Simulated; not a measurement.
# LuRu2C2, a composed functional: a self-consistent calculation at fixed positions

Program: an electronic-structure code (development build), plane waves with its own PAW datasets. The cell is a known structure type with other elements put in, then strained and with its atoms displaced. It was generated, and needn't be a real material.

## Input

Lengths are in Å, energies in eV and positions fractional. Keys for the starting density, mixing and convergence are left out.

```yaml
crystal:
  lattice:
    - [-0.046993, 3.71313, -0.00275]
    - [3.521669, -0.046993, -0.057495]
    - [1.802828, 1.836201, -4.521325]
  atoms:
    - { symbol: Lu, position: [0.005613, 0.016671, 0.98428] }
    - { symbol: Ru, position: [0.76085, 0.241803, 0.511983], spin: 2.0 }
    - { symbol: Ru, position: [0.270091, 0.76548, 0.498031], spin: 2.0 }
    - { symbol: C, position: [0.2743, 0.279431, 0.433817] }
    - { symbol: C, position: [0.710268, 0.725512, 0.542151] }
kpoints:
  mp_grid: { grid: [3, 3, 2], shift: [0, 0, 0] }
magnetization:
  spin_polarized: true
scf:
  occupations: { method: fermi_dirac, width: 0.0271 }
hamiltonian:
  pseudopotentials: { kind: paw }
  xc:
    exchange: pbe
    correlation: pbe
    exx: { coeff: 0.159, omega: 0.102 }
basis:
  ecutwfc: 420
```

## Result

The hybrid ran on the mesh above. Its free energy and density were then corrected to a 5×6×4 mesh, by adding the change that a PBE run showed between the two meshes.

- Free energy: -26986.3554 eV per cell, -5397.2711 eV per atom (its zero depends on the PAW datasets)
- Valence electrons: 65
- k-points at the start of the run: 10
- Spin: collinear, with every site's spin moment under 0.01 μB

Electrons near each atom are the smooth valence density's integral over a sphere (radii in Å: Lu 1.40, Ru 1.40, C 1.06). The spheres may overlap, only waves up to 11 Å⁻¹ are summed, and the values aren't ionic charges.

| Atom | Electrons |
|---|---|
| Lu 1 | 23.13 |
| Ru 2 | 17.28 |
| Ru 3 | 17.32 |
| C 4 | 4.89 |
| C 5 | 5.02 |

Long-wave Fourier components of the smooth valence density, as its integral over the cell times exp(-iG·r), in electrons:

| h k l | d, Å | Re | Im |
|---|---|---|---|
| 0 0 1 | 4.489 | -10.5 | 2.40 |
| 1 0 1 | 3.433 | 17.4 | 1.12 |
| 1 0 0 | 3.428 | 16.8 | -0.65 |
| 0 1 1 | 3.312 | 16.6 | -0.11 |
| 0 1 0 | 3.243 | 18.6 | -1.92 |
| 1 -1 0 | 2.588 | 2.90 | 2.63 |
| 1 1 1 | 2.522 | 3.16 | 2.31 |
| 1 0 2 | 2.332 | 16.5 | 2.51 |
| 1 0 -1 | 2.328 | 17.0 | -2.07 |
| 0 1 2 | 2.316 | 15.7 | 1.56 |
| 1 -1 -1 | 2.263 | 25.2 | -0.99 |
| 0 1 -1 | 2.246 | 13.5 | -2.98 |
| 0 0 2 | 2.245 | 29.5 | 2.25 |
| 1 -1 1 | 2.222 | 24.3 | 0.43 |

This state isn't known to be the ground state.
